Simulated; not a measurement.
# Si2Os2NdTb2Rh4Ge4, PBE: a self-consistent calculation at fixed positions

Program: an electronic-structure code (development build), plane waves with its own PAW datasets. The cell is a stack of two films. It was generated, and needn't be a real material.

## Input

Lengths are in Å, energies in eV and positions fractional. Keys for the starting density, mixing and convergence are left out.

```yaml
crystal:
  lattice:
    - [4.095427, -0.091802, 0.098889]
    - [-0.091802, 4.235939, 0.020512]
    - [0.379493, 0.078716, 16.209382]
  atoms:
    - { symbol: Si, position: [0.187517, 0.979486, 0.270297] }
    - { symbol: Si, position: [0.184748, 0.998588, 0.119501] }
    - { symbol: Os, position: [0.195745, 0.480678, 0.041041] }
    - { symbol: Os, position: [0.674306, 0.984179, 0.040912] }
    - { symbol: Nd, position: [0.685205, 0.501517, 0.194077] }
    - { symbol: Tb, position: [0.89627, 0.19504, 0.450373] }
    - { symbol: Tb, position: [0.392165, 0.701228, 0.771189] }
    - { symbol: Rh, position: [0.906575, 0.682222, 0.620564] }
    - { symbol: Rh, position: [0.419087, 0.203478, 0.933819] }
    - { symbol: Rh, position: [0.386153, 0.226445, 0.609108] }
    - { symbol: Rh, position: [0.920675, 0.691182, 0.930836] }
    - { symbol: Ge, position: [0.425049, 0.698003, 0.537511] }
    - { symbol: Ge, position: [0.922272, 0.240358, 0.85611] }
    - { symbol: Ge, position: [0.419979, 0.702558, 0.373761] }
    - { symbol: Ge, position: [0.896489, 0.203154, 0.692945] }
kpoints:
  mp_grid: { grid: [5, 4, 2], shift: [0.5, 0.0, 0.5] }
magnetization:
  spin_polarized: false
scf:
  occupations: { method: fermi_dirac }
  lower_state_search: "off"
hamiltonian:
  pseudopotentials: { kind: paw }
  xc: pbe
basis:
  ecutwfc: 420
```

## Result

- Free energy: -94042.6389 eV per cell, -6269.5093 eV per atom (its zero depends on the PAW datasets)
- Energy extrapolated to zero smearing: -94041.4408 eV per cell
- Valence electrons: 216
- k-points at the start of the run: 20
- Spin: not polarised

Electrons near each atom are the smooth valence density's integral over a sphere (radii in Å: Si 1.40, Os 1.40, Nd 1.40, Tb 1.40, Rh 1.40, Ge 1.40). The spheres may overlap, only waves up to 11 Å⁻¹ are summed, and the values aren't ionic charges.

| Atom | Electrons |
|---|---|
| Si 1 | 3.31 |
| Si 2 | 3.98 |
| Os 3 | 15.15 |
| Os 4 | 15.19 |
| Nd 5 | 11.54 |
| Tb 6 | 16.81 |
| Tb 7 | 16.84 |
| Rh 8 | 16.49 |
| Rh 9 | 16.85 |
| Rh 10 | 16.50 |
| Rh 11 | 16.69 |
| Ge 12 | 13.40 |
| Ge 13 | 13.50 |
| Ge 14 | 13.00 |
| Ge 15 | 13.42 |

Long-wave Fourier components of the smooth valence density, as its integral over the cell times exp(-iG·r), in electrons:

| h k l | d, Å | Re | Im |
|---|---|---|---|
| 0 0 1 | 16.195 | 8.04 | 38.5 |
| 0 0 2 | 8.097 | 33.9 | -6.49 |
| 0 0 3 | 5.398 | 17.3 | 10.5 |
| 0 1 0 | 4.233 | -12.0 | -1.59 |
| 0 1 1 | 4.106 | 6.51 | -4.41 |
| 1 0 0 | 4.089 | -3.12 | 3.64 |
| 0 1 -1 | 4.084 | -7.08 | -7.21 |
| 0 0 4 | 4.049 | -11.9 | 9.66 |
| 1 0 1 | 4.010 | 8.04 | 12.9 |
| 1 0 -1 | 3.920 | 2.05 | -7.57 |
| 0 1 2 | 3.769 | 7.51 | -1.09 |
| 0 1 -2 | 3.734 | 5.38 | -11.4 |
| 1 0 2 | 3.722 | 2.83 | 1.50 |
| 1 0 -2 | 3.582 | -1.38 | -5.25 |

This state isn't known to be the ground state.
